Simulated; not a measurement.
# Br4Rb2I2Pd, PBE: a self-consistent calculation at fixed positions

Program: an electronic-structure code (development build), plane waves with its own PAW datasets. The cell is strained, with displaced atoms. It was generated, and needn't be a real material.

## Input

Lengths are in Å, energies in eV and positions fractional. Keys for the starting density, mixing and convergence are left out.

```yaml
crystal:
  lattice:
    - [-4.332215, 4.179646, 4.466889]
    - [4.272018, -4.234987, 4.462362]
    - [4.347539, 4.25031, -4.51847]
  atoms:
    - { symbol: Br, position: [0.195474, 0.174221, 0.431856] }
    - { symbol: Br, position: [0.217322, 0.798013, 0.983578] }
    - { symbol: Br, position: [0.800409, 0.778921, 0.616258] }
    - { symbol: Br, position: [0.812359, 0.168105, 0.99031] }
    - { symbol: Rb, position: [0.233016, 0.728214, 0.487317] }
    - { symbol: Rb, position: [0.721226, 0.222513, 0.478716] }
    - { symbol: I, position: [0.416302, 0.404492, 0.045908] }
    - { symbol: I, position: [0.680747, 0.671345, 0.01696] }
    - { symbol: Pd, position: [0.017891, 0.968364, 0.02248] }
kpoints:
  mp_grid: { grid: [3, 3, 3], shift: [0.0, 0.5, 0.5] }
magnetization:
  spin_polarized: false
scf:
  occupations: { method: gaussian, width: 0.1391 }
  lower_state_search: "off"
hamiltonian:
  pseudopotentials: { kind: paw }
  xc: pbe
basis:
  ecutwfc: 420
```

## Result

- Free energy: -39673.2316 eV per cell, -4408.1368 eV per atom (its zero depends on the PAW datasets)
- Energy extrapolated to zero smearing: -39673.2316 eV per cell
- Valence electrons: 98
- k-points at the start of the run: 14
- Spin: not polarised

Electrons near each atom are the smooth valence density's integral over a sphere (radii in Å: Br 1.40, Rb 1.40, I 1.40, Pd 1.40). The spheres may overlap, only waves up to 11 Å⁻¹ are summed, and the values aren't ionic charges.

| Atom | Electrons |
|---|---|
| Br 1 | 6.09 |
| Br 2 | 6.24 |
| Br 3 | 6.09 |
| Br 4 | 6.11 |
| Rb 5 | 7.43 |
| Rb 6 | 7.43 |
| I 7 | 15.16 |
| I 8 | 15.17 |
| Pd 9 | 17.49 |

Long-wave Fourier components of the smooth valence density, as its integral over the cell times exp(-iG·r), in electrons:

| h k l | d, Å | Re | Im |
|---|---|---|---|
| 1 0 -1 | 6.242 | 4.32 | 2.32 |
| 0 1 -1 | 6.167 | 5.07 | 7.00 |
| 0 1 0 | 6.160 | 4.99 | 8.84 |
| 1 0 0 | 6.092 | 3.48 | 3.82 |
| 0 0 1 | 6.037 | 32.3 | -7.11 |
| 1 -1 0 | 6.016 | 33.1 | -6.48 |
| 1 1 -1 | 4.464 | 15.9 | 4.94 |
| 1 -1 -1 | 4.309 | 36.4 | 1.42 |
| 1 -1 1 | 4.215 | 34.5 | -8.71 |
| 1 1 -2 | 3.621 | 17.4 | 2.50 |
| 2 0 -1 | 3.586 | 20.3 | 5.41 |
| 0 2 -1 | 3.584 | 18.4 | 12.6 |
| 1 1 0 | 3.559 | 22.1 | 4.41 |
| 1 0 -2 | 3.552 | -2.61 | -1.15 |

This state isn't known to be the ground state.
